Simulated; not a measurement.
# Y4Sn2S10, r2SCAN: a self-consistent calculation at fixed positions

Program: an electronic-structure code (development build), plane waves with its own PAW datasets. The cell is a known structure type with other elements put in, then strained and with its atoms displaced. It was generated, and needn't be a real material.

## Input

Lengths are in Å, energies in eV and positions fractional. Keys for the starting density, mixing and convergence are left out.

```yaml
crystal:
  lattice:
    - [7.901321, -0.051906, -0.051127]
    - [-0.074442, 11.356414, -0.061012]
    - [-0.025802, -0.021469, 4.036443]
  atoms:
    - { symbol: "Y", position: [0.411318, 0.17366, 0.46842] }
    - { symbol: "Y", position: [0.58673, 0.852304, 0.480486] }
    - { symbol: "Y", position: [0.925448, 0.339569, 0.521582] }
    - { symbol: "Y", position: [0.04784, 0.666382, 0.477733] }
    - { symbol: Sn, position: [0.99397, 0.010211, 0.003602] }
    - { symbol: Sn, position: [0.478076, 0.493176, 0.003914] }
    - { symbol: S, position: [0.820293, 0.076407, 0.504606] }
    - { symbol: S, position: [0.180024, 0.939483, 0.468814] }
    - { symbol: S, position: [0.332243, 0.415017, 0.462929] }
    - { symbol: S, position: [0.641075, 0.562528, 0.50503] }
    - { symbol: S, position: [0.166041, 0.217885, 0.03216] }
    - { symbol: S, position: [0.852349, 0.802395, 0.956966] }
    - { symbol: S, position: [0.643537, 0.29568, 0.001434] }
    - { symbol: S, position: [0.344561, 0.67542, 0.009239] }
    - { symbol: S, position: [0.511595, 0.999785, 0.031952] }
    - { symbol: S, position: [0.97628, 0.502602, 0.048782] }
kpoints:
  mp_grid: { grid: [3, 2, 5], shift: [0.5, 0.0, 0.0] }
magnetization:
  spin_polarized: false
scf:
  occupations: { method: fermi_dirac }
  lower_state_search: "off"
hamiltonian:
  pseudopotentials: { kind: paw }
  xc: r2scan
basis:
  ecutwfc: 500
```

## Result

- Free energy: -36597.9246 eV per cell, -2287.3703 eV per atom (its zero depends on the PAW datasets)
- Energy extrapolated to zero smearing: -36597.9127 eV per cell
- Valence electrons: 132
- k-points at the start of the run: 16
- Spin: not polarised

Electrons near each atom are the smooth valence density's integral over a sphere (radii in Å: Y 1.40, Sn 1.40, S 1.32). The spheres may overlap, only waves up to 11 Å⁻¹ are summed, and the values aren't ionic charges.

| Atom | Electrons |
|---|---|
| Y 1 | 8.68 |
| Y 2 | 8.65 |
| Y 3 | 8.61 |
| Y 4 | 8.63 |
| Sn 5 | 12.15 |
| Sn 6 | 12.41 |
| S 7 | 5.34 |
| S 8 | 5.30 |
| S 9 | 5.47 |
| S 10 | 5.38 |
| S 11 | 5.36 |
| S 12 | 5.36 |
| S 13 | 5.33 |
| S 14 | 5.39 |
| S 15 | 5.44 |
| S 16 | 5.45 |

Long-wave Fourier components of the smooth valence density, as its integral over the cell times exp(-iG·r), in electrons:

| h k l | d, Å | Re | Im |
|---|---|---|---|
| 0 1 0 | 11.355 | -0.81 | -3.81 |
| 1 0 0 | 7.900 | -0.53 | 0.19 |
| 1 -1 0 | 6.526 | 12.7 | 0.83 |
| 1 1 0 | 6.445 | 7.28 | 4.40 |
| 0 2 0 | 5.678 | 14.7 | 0.80 |
| 1 -2 0 | 4.640 | 6.65 | 3.19 |
| 1 2 0 | 4.582 | -10.3 | -1.77 |
| 0 0 1 | 4.036 | 0.61 | -6.18 |
| 2 0 0 | 3.950 | 29.3 | 5.32 |
| 0 1 -1 | 3.816 | -0.31 | 0.16 |
| 0 1 1 | 3.790 | -1.65 | -0.52 |
| 0 3 0 | 3.785 | 2.35 | 1.84 |
| 2 -1 0 | 3.746 | -12.5 | -6.22 |
| 2 1 0 | 3.716 | 6.83 | -3.19 |

This state isn't known to be the ground state.
